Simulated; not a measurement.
# Te2V2, PBE: a self-consistent calculation at fixed positions

Program: an electronic-structure code (development build), plane waves with its own PAW datasets. The cell is a known structure type with other elements put in, then strained and with its atoms displaced. It was generated, and needn't be a real material.

## Input

Lengths are in Å, energies in eV and positions fractional. Keys for the starting density, mixing and convergence are left out.

```yaml
crystal:
  lattice:
    - [1.993546, 3.370871, -0.012943]
    - [-1.931575, 3.335092, -0.096321]
    - [0.136413, -0.103209, 6.104957]
  atoms:
    - { symbol: Te, position: [0.915139, 0.050223, 0.947783] }
    - { symbol: Te, position: [0.036406, 0.015797, 0.543554] }
    - { symbol: V, position: [0.409597, 0.302373, 0.220814] }
    - { symbol: V, position: [0.635457, 0.654435, 0.784741] }
kpoints:
  mp_grid: { grid: [5, 5, 3], shift: [0.5, 0.5, 0.0] }
magnetization:
  spin_polarized: false
scf:
  occupations: { method: fermi_dirac }
  lower_state_search: "off"
hamiltonian:
  pseudopotentials: { kind: paw }
  xc: pbe
basis:
  ecutwfc: 420
```

## Result

- Free energy: -19779.8906 eV per cell, -4944.9727 eV per atom (its zero depends on the PAW datasets)
- Energy extrapolated to zero smearing: -19779.7865 eV per cell
- Valence electrons: 58
- k-points at the start of the run: 38
- Spin: not polarised

Electrons near each atom are the smooth valence density's integral over a sphere (radii in Å: Te 1.40, V 1.40). The spheres may overlap, only waves up to 11 Å⁻¹ are summed, and the values aren't ionic charges.

| Atom | Electrons |
|---|---|
| Te 1 | 14.80 |
| Te 2 | 14.44 |
| V 3 | 12.02 |
| V 4 | 12.79 |

Long-wave Fourier components of the smooth valence density, as the integral over the cell of the density times exp(-iG·r), in electrons:

| h k l | d, Å | Re | Im |
|---|---|---|---|
| 0 0 1 | 6.098 | 4.40 | 8.11 |
| 1 0 0 | 3.414 | 5.32 | 5.05 |
| 0 1 0 | 3.357 | 12.0 | -5.25 |
| 1 1 0 | 3.351 | 15.4 | -1.20 |
| 0 0 2 | 3.049 | 0.09 | 1.42 |
| 0 1 -1 | 3.011 | 11.3 | -5.21 |
| 1 0 1 | 3.006 | -15.2 | 13.8 |
| 1 1 -1 | 2.980 | -16.7 | -0.70 |
| 1 0 -1 | 2.952 | 7.66 | 0.57 |
| 1 1 1 | 2.896 | 15.0 | 9.54 |
| 0 1 1 | 2.875 | -14.9 | 1.46 |
| 0 1 -2 | 2.321 | 20.8 | -1.06 |
| 1 0 2 | 2.298 | 13.5 | 0.64 |
| 1 1 -2 | 2.294 | 11.3 | -1.38 |

This state isn't known to be the ground state.
